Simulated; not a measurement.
# Pt2Ti4, a composed functional: a self-consistent calculation at fixed positions

Program: an electronic-structure code (development build), plane waves with its own PAW datasets. The cell is a known structure type with other elements put in, at an estimated volume. It was generated, and needn't be a real material.

## Input

Lengths are in Å, energies in eV and positions fractional. Keys for the starting density, mixing and convergence are left out.

```yaml
crystal:
  lattice:
    - [0.0, 3.45695758, 3.45695758]
    - [3.45695758, 0.0, 3.45695758]
    - [3.45695758, 3.45695758, 0.0]
  atoms:
    - { symbol: Pt, position: [0.0, 0.0, 0.0] }
    - { symbol: Pt, position: [0.25, 0.25, 0.25] }
    - { symbol: Ti, position: [0.625, 0.625, 0.625] }
    - { symbol: Ti, position: [0.125, 0.625, 0.625] }
    - { symbol: Ti, position: [0.625, 0.625, 0.125] }
    - { symbol: Ti, position: [0.625, 0.125, 0.625] }
kpoints:
  mp_grid: { grid: [5, 5, 5], shift: [0.0, 0.0, 0.0] }
magnetization:
  spin_polarized: false
scf:
  occupations: { method: tetrahedron }
  lower_state_search: "off"
hamiltonian:
  pseudopotentials: { kind: paw }
  xc:
    exchange: { pbe: { weight: 1.0, kappa: 0.519, mu: 0.1933 } }
    correlation: lda
basis:
  ecutwfc: 420
```

## Result

- Free energy: -35170.6089 eV per cell, -5861.7681 eV per atom (its zero depends on the PAW datasets)
- Valence electrons: 84
- k-points at the start of the run: 10
- Spin: not polarised

Electrons near each atom are the smooth valence density's integral over a sphere (radii in Å: Pt 1.40, Ti 1.40). The spheres may overlap, only waves up to 11 Å⁻¹ are summed, and the values aren't ionic charges.

| Atom | Electrons |
|---|---|
| Pt 1 | 17.15 |
| Pt 2 | 17.15 |
| Ti 3 | 11.67 |
| Ti 4 | 11.67 |
| Ti 5 | 11.67 |
| Ti 6 | 11.67 |

Long-wave Fourier components of the smooth valence density, as its integral over the cell times exp(-iG·r), in electrons:

| h k l | d, Å | Re | Im |
|---|---|---|---|
| 0 0 1 | 3.992 | 0.75 | -0.75 |
| 0 1 0 | 3.992 | 0.75 | -0.75 |
| 1 0 0 | 3.992 | 0.75 | -0.75 |
| 1 1 1 | 3.992 | 0.75 | 0.75 |
| 0 1 -1 | 2.444 | 17.4 | 0.00 |
| 1 0 -1 | 2.444 | 17.4 | 0.00 |
| 1 1 2 | 2.444 | 17.4 | 0.00 |
| 1 2 1 | 2.444 | 17.4 | 0.00 |
| 1 -1 0 | 2.444 | 17.4 | 0.00 |
| 2 1 1 | 2.444 | 17.4 | 0.00 |
| 0 1 2 | 2.085 | 14.0 | 14.0 |
| 0 2 1 | 2.085 | 14.0 | 14.0 |
| 1 0 2 | 2.085 | 14.0 | 14.0 |
| 1 1 -1 | 2.085 | 14.0 | -14.0 |

This state isn't known to be the ground state.
